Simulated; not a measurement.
# Co5Lu, HSE06: a self-consistent calculation at fixed positions

Program: an electronic-structure code (development build), plane waves with its own PAW datasets. The cell is a known structure type with other elements put in, at an estimated volume. It was generated, and needn't be a real material.

## Input

Lengths are in Å, energies in eV and positions fractional. Keys for the starting density, mixing and convergence are left out.

```yaml
crystal:
  lattice:
    - [2.460237, 4.261251, 0.0]
    - [-2.460237, 4.261251, 0.0]
    - [0.0, 0.0, 4.003813]
  atoms:
    - { symbol: Co, position: [0.3333, 0.3334, 0.0] }
    - { symbol: Co, position: [0.6666, 0.6667, 0.0] }
    - { symbol: Lu, position: [0.0, 0.0, 0.0] }
    - { symbol: Co, position: [0.5, 0.5, 0.5] }
    - { symbol: Co, position: [0.5, 0.0, 0.5] }
    - { symbol: Co, position: [0.0, 0.5, 0.5] }
kpoints:
  mp_grid: { grid: [3, 3, 3], shift: [0, 0, 0] }
magnetization:
  spin_polarized: false
scf:
  occupations: { method: fermi_dirac }
hamiltonian:
  pseudopotentials: { kind: paw }
  xc: hse06
basis:
  ecutwfc: 420
```

## Result

The hybrid ran on the mesh above. Its free energy and density were then corrected to a 4×4×5 mesh, by adding the change that a PBE run showed between the two meshes.

- Free energy: -40347.5839 eV per cell, -6724.5973 eV per atom (its zero depends on the PAW datasets)
- Valence electrons: 110
- k-points at the start of the run: 8
- Spin: not polarised

Electrons near each atom are the smooth valence density's integral over a sphere (radii in Å: Co 1.39, Lu 1.40). The spheres may overlap, only waves up to 11 Å⁻¹ are summed, and the values aren't ionic charges.

| Atom | Electrons |
|---|---|
| Co 1 | 16.91 |
| Co 2 | 16.91 |
| Lu 3 | 22.81 |
| Co 4 | 16.91 |
| Co 5 | 16.91 |
| Co 6 | 16.91 |

Long-wave Fourier components of the smooth valence density, as its integral over the cell times exp(-iG·r), in electrons:

| h k l | d, Å | Re | Im |
|---|---|---|---|
| 0 1 0 | 4.261 | -8.85 | 0.00 |
| 1 0 0 | 4.261 | -8.85 | 0.00 |
| 1 1 0 | 4.261 | -8.85 | 0.00 |
| 0 0 1 | 4.004 | 5.57 | 0.00 |
| 0 1 1 | 2.918 | 16.8 | 0.00 |
| 0 1 -1 | 2.918 | 16.8 | 0.00 |
| 1 0 1 | 2.918 | 16.8 | 0.00 |
| 1 0 -1 | 2.918 | 16.8 | 0.00 |
| 1 1 1 | 2.918 | 16.9 | 0.00 |
| 1 1 -1 | 2.918 | 16.9 | 0.00 |
| 1 -1 0 | 2.460 | 26.1 | 0.01 |
| 1 2 0 | 2.460 | 26.1 | -0.01 |
| 2 1 0 | 2.460 | 26.1 | 0.01 |
| 0 2 0 | 2.131 | 33.5 | 0.01 |

This state isn't known to be the ground state.
